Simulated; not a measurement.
# CdPdCo2N, r2SCAN: a self-consistent calculation at fixed positions

Program: an electronic-structure code (development build), plane waves with its own PAW datasets. The cell is a crystal's, with a point defect. It was generated, and needn't be a real material.

## Input

Lengths are in Å, energies in eV and positions fractional. Keys for the starting density, mixing and convergence are left out.

```yaml
crystal:
  lattice:
    - [4.031696, -0.017107, 0.022533]
    - [-0.017107, 3.847814, -0.045075]
    - [0.022533, -0.045075, 4.025607]
  atoms:
    - { symbol: Cd, position: [0.996919, 0.005149, 0.00119] }
    - { symbol: Pd, position: [0.000387, 0.492857, 0.512659] }
    - { symbol: Co, position: [0.508709, 0.037002, 0.472069] }
    - { symbol: Co, position: [0.445153, 0.466308, 0.981842] }
    - { symbol: "N", position: [0.514612, 0.524769, 0.547923] }
kpoints:
  mp_grid: { grid: [5, 5, 5], shift: [0.0, 0.5, 0.0] }
magnetization:
  spin_polarized: false
scf:
  occupations: { method: fermi_dirac }
  lower_state_search: "off"
hamiltonian:
  pseudopotentials: { kind: paw }
  xc: r2scan
basis:
  ecutwfc: 500
```

## Result

- Free energy: -25900.2508 eV per cell, -5180.0502 eV per atom (its zero depends on the PAW datasets)
- Energy extrapolated to zero smearing: -25900.1630 eV per cell
- Valence electrons: 77
- k-points at the start of the run: 63
- Spin: not polarised

Electrons near each atom are the smooth valence density's integral over a sphere (radii in Å: Cd 1.40, Pd 1.40, Co 1.39, N 1.02). The spheres may overlap, only waves up to 11 Å⁻¹ are summed, and the values aren't ionic charges.

| Atom | Electrons |
|---|---|
| Cd 1 | 18.93 |
| Pd 2 | 17.73 |
| Co 3 | 17.00 |
| Co 4 | 17.06 |
| N 5 | 5.11 |

Long-wave Fourier components of the smooth valence density, as its integral over the cell times exp(-iG·r), in electrons:

| h k l | d, Å | Re | Im |
|---|---|---|---|
| 1 0 0 | 4.031 | -1.75 | -3.41 |
| 0 0 1 | 4.025 | -1.73 | 1.31 |
| 0 1 0 | 3.847 | -2.00 | -6.74 |
| 1 0 1 | 2.864 | 5.94 | -4.20 |
| 1 0 -1 | 2.833 | 4.86 | -5.45 |
| 0 1 -1 | 2.813 | 3.55 | 5.20 |
| 1 -1 0 | 2.795 | 4.95 | 0.83 |
| 1 1 0 | 2.771 | 3.43 | 8.42 |
| 0 1 1 | 2.750 | 2.72 | -5.48 |
| 1 -1 1 | 2.322 | 37.9 | 6.36 |
| 1 1 -1 | 2.292 | 36.3 | 0.68 |
| 1 1 1 | 2.273 | 36.2 | 6.21 |
| 1 -1 -1 | 2.270 | 38.3 | 0.21 |
| 2 0 0 | 2.016 | 36.0 | 5.00 |

This state isn't known to be the ground state.
